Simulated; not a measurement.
# Al2Co, BLYP: a self-consistent calculation at fixed positions

Program: an electronic-structure code (development build), plane waves with its own PAW datasets. The cell is a known structure type with other elements put in, at an estimated volume. It was generated, and needn't be a real material.

## Input

Lengths are in Å, energies in eV and positions fractional. Keys for the starting density, mixing and convergence are left out.

```yaml
crystal:
  lattice:
    - [3.882929, 0.0, 0.0]
    - [-1.941464, 3.362716, 0.0]
    - [0.0, 0.0, 3.682942]
  atoms:
    - { symbol: Al, position: [0.3333, 0.6667, 0.5] }
    - { symbol: Al, position: [0.6666, 0.3333, 0.5] }
    - { symbol: Co, position: [0.0, 0.0, 0.0] }
kpoints:
  mp_grid: { grid: [5, 5, 5], shift: [0.0, 0.0, 0.5] }
magnetization:
  spin_polarized: false
scf:
  occupations: { method: fermi_dirac, width: 0.0128 }
  lower_state_search: "off"
hamiltonian:
  pseudopotentials: { kind: paw }
  xc: blyp
basis:
  ecutwfc: 420
```

## Result

- Free energy: -6212.9706 eV per cell, -2070.9902 eV per atom (its zero depends on the PAW datasets)
- Energy extrapolated to zero smearing: -6212.9686 eV per cell
- Valence electrons: 23
- k-points at the start of the run: 27
- Spin: not polarised

Electrons near each atom are the smooth valence density's integral over a sphere (radii in Å: Al 1.40, Co 1.39). The spheres may overlap, only waves up to 11 Å⁻¹ are summed, and the values aren't ionic charges.

| Atom | Electrons |
|---|---|
| Al 1 | 2.49 |
| Al 2 | 2.49 |
| Co 3 | 16.34 |

Long-wave Fourier components of the smooth valence density, as its integral over the cell times exp(-iG·r), in electrons:

| h k l | d, Å | Re | Im |
|---|---|---|---|
| 0 0 1 | 3.683 | 11.8 | 0.00 |
| 0 1 0 | 3.363 | 12.5 | 0.00 |
| 1 0 0 | 3.363 | 12.5 | 0.00 |
| 1 -1 0 | 3.363 | 12.5 | 0.00 |
| 0 1 1 | 2.483 | 11.5 | 0.00 |
| 0 1 -1 | 2.483 | 11.5 | 0.00 |
| 1 0 1 | 2.483 | 11.5 | 0.00 |
| 1 0 -1 | 2.483 | 11.5 | 0.00 |
| 1 -1 1 | 2.483 | 11.5 | 0.00 |
| 1 -1 -1 | 2.483 | 11.5 | 0.00 |
| 1 1 0 | 1.942 | 8.95 | 0.00 |
| 1 -2 0 | 1.942 | 8.95 | 0.00 |
| 2 -1 0 | 1.942 | 8.95 | 0.00 |
| 0 0 2 | 1.841 | 8.86 | 0.00 |

This state isn't known to be the ground state.
